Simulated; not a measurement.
# AuLuTa2S4, PBE: a self-consistent calculation at fixed positions

Program: an electronic-structure code (development build), plane waves with its own PAW datasets. The cell is a stack of two films. It was generated, and needn't be a real material.

## Input

Lengths are in Å, energies in eV and positions fractional. Keys for the starting density, mixing and convergence are left out.

```yaml
crystal:
  lattice:
    - [3.444554, 0.001191, -0.001303]
    - [-0.00188, -5.436365, -0.000733]
    - [-0.0035, 0.001249, 9.259771]
  atoms:
    - { symbol: Au, position: [0.497179, 0.608235, 0.128139] }
    - { symbol: Lu, position: [0.057429, 0.096063, 0.131538] }
    - { symbol: Ta, position: [0.004552, 0.119123, 0.451463] }
    - { symbol: Ta, position: [0.508473, 0.111959, 0.786014] }
    - { symbol: S, position: [0.510669, 0.362469, 0.340228] }
    - { symbol: S, position: [0.987863, 0.353423, 0.666771] }
    - { symbol: S, position: [0.503472, 0.85606, 0.567714] }
    - { symbol: S, position: [0.985138, 0.847071, 0.899529] }
kpoints:
  mp_grid: { grid: [5, 4, 2], shift: [0.5, 0.0, 0.0] }
magnetization:
  spin_polarized: false
scf:
  occupations: { method: fermi_dirac }
  lower_state_search: "off"
hamiltonian:
  pseudopotentials: { kind: paw }
  xc: pbe
basis:
  ecutwfc: 420
```

## Result

- Free energy: -51358.2745 eV per cell, -6419.7843 eV per atom (its zero depends on the PAW datasets)
- Energy extrapolated to zero smearing: -51358.1491 eV per cell
- Valence electrons: 94
- k-points at the start of the run: 22
- Spin: not polarised

Electrons near each atom are the smooth valence density's integral over a sphere (radii in Å: Au 1.40, Lu 1.40, Ta 1.40, S 1.32). The spheres may overlap, only waves up to 11 Å⁻¹ are summed, and the values aren't ionic charges.

| Atom | Electrons |
|---|---|
| Au 1 | 17.80 |
| Lu 2 | 22.90 |
| Ta 3 | 11.37 |
| Ta 4 | 11.22 |
| S 5 | 5.60 |
| S 6 | 5.57 |
| S 7 | 5.48 |
| S 8 | 5.46 |

Long-wave Fourier components of the smooth valence density, as its integral over the cell times exp(-iG·r), in electrons:

| h k l | d, Å | Re | Im |
|---|---|---|---|
| 0 0 1 | 9.260 | 13.5 | -16.7 |
| 0 1 0 | 5.436 | 20.3 | -15.3 |
| 0 1 -1 | 4.689 | 1.63 | 3.13 |
| 0 1 1 | 4.688 | -0.24 | 10.3 |
| 0 0 2 | 4.630 | -2.84 | -25.5 |
| 0 1 -2 | 3.525 | -0.02 | 4.73 |
| 0 1 2 | 3.524 | 4.59 | 6.39 |
| 1 0 0 | 3.445 | 4.25 | -5.74 |
| 1 0 -1 | 3.229 | 5.00 | 2.53 |
| 1 0 1 | 3.228 | -5.94 | -11.0 |
| 0 0 3 | 3.087 | -27.1 | -24.4 |
| 1 -1 0 | 2.911 | 24.7 | 11.8 |
| 1 1 0 | 2.909 | 18.5 | -21.1 |
| 1 -1 -1 | 2.777 | 3.96 | 25.8 |

This state isn't known to be the ground state.
